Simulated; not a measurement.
# BaGaSnH, PBE: a self-consistent calculation at fixed positions

Program: an electronic-structure code (development build), plane waves with its own PAW datasets. The cell is a crystal's, with a point defect. It was generated, and needn't be a real material.

## Input

Lengths are in Å, energies in eV and positions fractional. Keys for the starting density, mixing and convergence are left out.

```yaml
crystal:
  lattice:
    - [4.444183, 0.030868, -0.156702]
    - [-2.19536, 4.090056, 0.052249]
    - [-0.182103, -0.035026, 5.283871]
  atoms:
    - { symbol: Ba, position: [0.998899, 0.00616, 0.003528] }
    - { symbol: Ga, position: [0.656241, 0.312908, 0.551191] }
    - { symbol: Sn, position: [0.679792, 0.33609, 0.870637] }
    - { symbol: H, position: [0.307224, 0.654199, 0.435834] }
kpoints:
  mp_grid: { grid: [5, 5, 4], shift: [0.0, 0.0, 0.0] }
magnetization:
  spin_polarized: false
scf:
  occupations: { method: fermi_dirac }
  lower_state_search: "off"
hamiltonian:
  pseudopotentials: { kind: paw }
  xc: pbe
basis:
  ecutwfc: 420
```

## Result

- Free energy: -15758.5829 eV per cell, -3939.6457 eV per atom (its zero depends on the PAW datasets)
- Energy extrapolated to zero smearing: -15758.5675 eV per cell
- Valence electrons: 38
- k-points at the start of the run: 51
- Spin: not polarised

Electrons near each atom are the smooth valence density's integral over a sphere (radii in Å: Ba 1.40, Ga 1.40, Sn 1.40, H 0.66). The spheres may overlap, only waves up to 11 Å⁻¹ are summed, and the values aren't ionic charges.

| Atom | Electrons |
|---|---|
| Ba 1 | 7.66 |
| Ga 2 | 13.83 |
| Sn 3 | 14.14 |
| H 4 | 0.49 |

Long-wave Fourier components of the smooth valence density, as the integral over the cell of the density times exp(-iG·r), in electrons:

| h k l | d, Å | Re | Im |
|---|---|---|---|
| 0 0 1 | 5.274 | 3.11 | 11.5 |
| 0 1 0 | 4.105 | -4.50 | -17.9 |
| 1 0 0 | 3.924 | -5.24 | 16.8 |
| 1 -1 0 | 3.882 | -6.73 | -15.8 |
| 0 1 -1 | 3.259 | -3.82 | 6.73 |
| 1 0 -1 | 3.255 | 15.2 | 3.09 |
| 0 1 1 | 3.220 | 13.1 | -1.99 |
| 1 -1 -1 | 3.212 | -2.13 | 7.14 |
| 1 0 1 | 3.051 | -2.04 | -5.59 |
| 1 -1 1 | 3.047 | 13.2 | -2.84 |
| 0 0 2 | 2.637 | 9.16 | 2.38 |
| 1 1 0 | 2.342 | 16.2 | 0.94 |
| 1 -2 0 | 2.316 | 16.0 | -1.65 |
| 1 0 -2 | 2.260 | -0.27 | 4.56 |

This state isn't known to be the ground state.
